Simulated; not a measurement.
# TmS2Na, r2SCAN: a self-consistent calculation at fixed positions

Program: an electronic-structure code (development build), plane waves with its own PAW datasets. The cell is strained, with displaced atoms. It was generated, and needn't be a real material.

## Input

Lengths are in Å, energies in eV and positions fractional. Keys for the starting density, mixing and convergence are left out.

```yaml
crystal:
  lattice:
    - [3.857001, -0.009305, 0.000547]
    - [-1.936559, 3.449638, -0.000415]
    - [-1.930267, 1.152703, 6.546537]
  atoms:
    - { symbol: Tm, position: [0.015008, 0.017596, 0.987816] }
    - { symbol: S, position: [0.248056, 0.746418, 0.768173] }
    - { symbol: S, position: [0.751154, 0.25932, 0.22611] }
    - { symbol: Na, position: [0.526041, 0.50828, 0.499147] }
kpoints:
  mp_grid: { grid: [5, 5, 3], shift: [0.5, 0.0, 0.5] }
magnetization:
  spin_polarized: false
scf:
  occupations: { method: fermi_dirac }
  lower_state_search: standard
hamiltonian:
  pseudopotentials: { kind: paw }
  xc: r2scan
basis:
  ecutwfc: 500
```

## Result

- Free energy: -16229.7340 eV per cell, -4057.4335 eV per atom (its zero depends on the PAW datasets)
- Energy extrapolated to zero smearing: -16229.5766 eV per cell
- Valence electrons: 44
- k-points at the start of the run: 38
- Spin: not polarised

Electrons near each atom are the smooth valence density's integral over a sphere (radii in Å: Tm 1.40, S 1.32, Na 1.40). The spheres may overlap, only waves up to 11 Å⁻¹ are summed, and the values aren't ionic charges.

| Atom | Electrons |
|---|---|
| Tm 1 | 20.82 |
| S 2 | 5.44 |
| S 3 | 5.38 |
| Na 4 | 8.26 |

Long-wave Fourier components of the smooth valence density, as its integral over the cell times exp(-iG·r), in electrons:

| h k l | d, Å | Re | Im |
|---|---|---|---|
| 0 0 1 | 6.547 | 13.8 | 1.55 |
| 0 1 0 | 3.393 | 9.40 | -1.47 |
| 1 -1 -1 | 3.324 | 9.00 | -0.18 |
| 1 0 0 | 3.311 | 9.70 | -0.44 |
| 0 0 2 | 3.273 | 17.2 | 2.38 |
| 0 1 1 | 3.251 | 17.1 | -0.88 |
| 1 -1 0 | 3.190 | 17.1 | -0.62 |
| 1 0 -1 | 3.178 | 16.8 | -3.83 |
| 0 1 -1 | 2.820 | 26.1 | -3.36 |
| 1 -1 -2 | 2.780 | 25.8 | -2.90 |
| 1 0 1 | 2.772 | 25.9 | -1.18 |
| 0 1 2 | 2.590 | 7.15 | 0.84 |
| 1 -1 1 | 2.559 | 7.31 | 1.94 |
| 1 0 -2 | 2.553 | 6.58 | -2.37 |

This state isn't known to be the ground state.
